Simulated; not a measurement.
# Eu2Ni4, a composed functional: a self-consistent calculation at fixed positions

Program: an electronic-structure code (development build), plane waves with its own PAW datasets. The cell is a known structure type with other elements put in, then strained and with its atoms displaced. It was generated, and needn't be a real material.

## Input

Lengths are in Å, energies in eV and positions fractional. Keys for the starting density, mixing and convergence are left out.

```yaml
crystal:
  lattice:
    - [-0.055723, 3.70197, 3.863627]
    - [3.530817, 0.060806, 3.747098]
    - [3.654808, 3.709433, -0.063186]
  atoms:
    - { symbol: Eu, position: [0.998467, 0.997767, 0.981512] }
    - { symbol: Eu, position: [0.237459, 0.258092, 0.235767] }
    - { symbol: Ni, position: [0.620888, 0.625629, 0.619967] }
    - { symbol: Ni, position: [0.130349, 0.609951, 0.644497] }
    - { symbol: Ni, position: [0.619924, 0.634919, 0.12387] }
    - { symbol: Ni, position: [0.608302, 0.141635, 0.62621] }
kpoints:
  mp_grid: { grid: [4, 4, 4], shift: [0.0, 0.0, 0.5] }
magnetization:
  spin_polarized: false
scf:
  occupations: { method: gaussian, width: 0.0608 }
  lower_state_search: "off"
hamiltonian:
  pseudopotentials: { kind: paw }
  xc: { exchange: { rpw86: 0.42, rpbe: 0.58 }, correlation: pbe }
basis:
  ecutwfc: 420
```

## Result

- Free energy: -41002.5533 eV per cell, -6833.7589 eV per atom (its zero depends on the PAW datasets)
- Energy extrapolated to zero smearing: -41002.5231 eV per cell
- Valence electrons: 106
- k-points at the start of the run: 32
- Spin: not polarised

Electrons near each atom are the smooth valence density's integral over a sphere (radii in Å: Eu 1.40, Ni 1.38). The spheres may overlap, only waves up to 11 Å⁻¹ are summed, and the values aren't ionic charges.

| Atom | Electrons |
|---|---|
| Eu 1 | 14.90 |
| Eu 2 | 14.91 |
| Ni 3 | 17.57 |
| Ni 4 | 17.56 |
| Ni 5 | 17.54 |
| Ni 6 | 17.58 |

Long-wave Fourier components of the smooth valence density, as its integral over the cell times exp(-iG·r), in electrons:

| h k l | d, Å | Re | Im |
|---|---|---|---|
| 0 0 1 | 4.356 | -7.28 | 12.2 |
| 1 0 0 | 4.340 | -10.7 | 7.52 |
| 1 1 1 | 4.259 | -12.8 | -6.35 |
| 0 1 0 | 4.165 | -11.7 | 8.37 |
| 1 1 0 | 3.833 | -1.06 | -0.06 |
| 1 0 1 | 3.675 | 4.11 | -0.59 |
| 0 1 1 | 3.617 | 2.38 | 0.93 |
| 1 0 -1 | 2.697 | 17.2 | -1.11 |
| 2 1 1 | 2.673 | 16.9 | 4.51 |
| 0 1 -1 | 2.633 | 16.5 | 2.37 |
| 1 1 2 | 2.603 | 16.0 | 0.45 |
| 1 2 1 | 2.569 | 16.3 | 1.92 |
| 1 -1 0 | 2.553 | 16.5 | 1.56 |
| 2 1 0 | 2.327 | 23.4 | 23.9 |

This state isn't known to be the ground state.
